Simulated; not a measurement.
# Te4Se2La2, LDA: a self-consistent calculation at fixed positions

Program: an electronic-structure code (development build), plane waves with its own PAW datasets. The cell is a slab in vacuum. It was generated, and needn't be a real material.

## Input

Lengths are in Å, energies in eV and positions fractional. Keys for the starting density, mixing and convergence are left out.

```yaml
crystal:
  lattice:
    - [4.329224, 0.0, 0.0]
    - [0.023619, -4.403198, 0.0]
    - [0.0, 0.0, 25.74501555]
  atoms:
    - { symbol: Te, position: [0.972998, 0.793813, 0.330161] }
    - { symbol: Te, position: [0.505202, 0.30405, 0.669839] }
    - { symbol: Te, position: [0.948074, 0.822704, 0.66650691] }
    - { symbol: Te, position: [0.51942, 0.280088, 0.33334538] }
    - { symbol: Se, position: [0.543466, 0.791593, 0.44716567] }
    - { symbol: Se, position: [0.013869, 0.262839, 0.54152324] }
    - { symbol: La, position: [0.519287, 0.785848, 0.5693763] }
    - { symbol: La, position: [0.976505, 0.234092, 0.43411896] }
kpoints:
  mp_grid: { grid: [4, 4, 1], shift: [0.5, 0.5, 0.0] }
magnetization:
  spin_polarized: false
scf:
  occupations: { method: fermi_dirac, width: 0.0306 }
  lower_state_search: "off"
hamiltonian:
  pseudopotentials: { kind: paw }
  xc: lda
efield:
  axis: 3
  dipole_correction: true
basis:
  ecutwfc: 420
```

## Result

- Free energy: -50236.7119 eV per cell, -6279.5890 eV per atom (its zero depends on the PAW datasets)
- Energy extrapolated to zero smearing: -50236.7083 eV per cell
- Valence electrons: 118
- k-points at the start of the run: 8
- Spin: not polarised

Electrons near each atom are the smooth valence density's integral over a sphere (radii in Å: Te 1.40, Se 1.40, La 1.40). The spheres may overlap, only waves up to 11 Å⁻¹ are summed, and the values aren't ionic charges.

| Atom | Electrons |
|---|---|
| Te 1 | 14.06 |
| Te 2 | 14.07 |
| Te 3 | 14.11 |
| Te 4 | 14.08 |
| Se 5 | 15.12 |
| Se 6 | 15.12 |
| La 7 | 8.17 |
| La 8 | 8.27 |

Long-wave Fourier components of the smooth valence density, as the integral over the cell of the density times exp(-iG·r), in electrons:

| h k l | d, Å | Re | Im |
|---|---|---|---|
| 0 0 1 | 25.745 | -81.3 | -0.89 |
| 0 0 2 | 12.873 | 7.50 | 1.55 |
| 0 0 3 | 8.582 | 34.5 | -1.84 |
| 0 0 4 | 6.436 | -17.3 | 1.67 |
| 0 0 5 | 5.149 | -22.6 | -0.95 |
| 0 1 0 | 4.403 | 6.83 | -1.37 |
| 0 1 1 | 4.340 | -2.50 | 0.38 |
| 0 1 -1 | 4.340 | -8.10 | 2.13 |
| 1 0 0 | 4.329 | -0.25 | 11.9 |
| 0 0 6 | 4.291 | 31.7 | -0.33 |
| 1 0 1 | 4.269 | 0.46 | -6.04 |
| 1 0 -1 | 4.269 | -1.28 | -9.24 |
| 0 1 2 | 4.166 | -2.83 | 0.36 |
| 0 1 -2 | 4.166 | 6.80 | -2.88 |

This state isn't known to be the ground state.
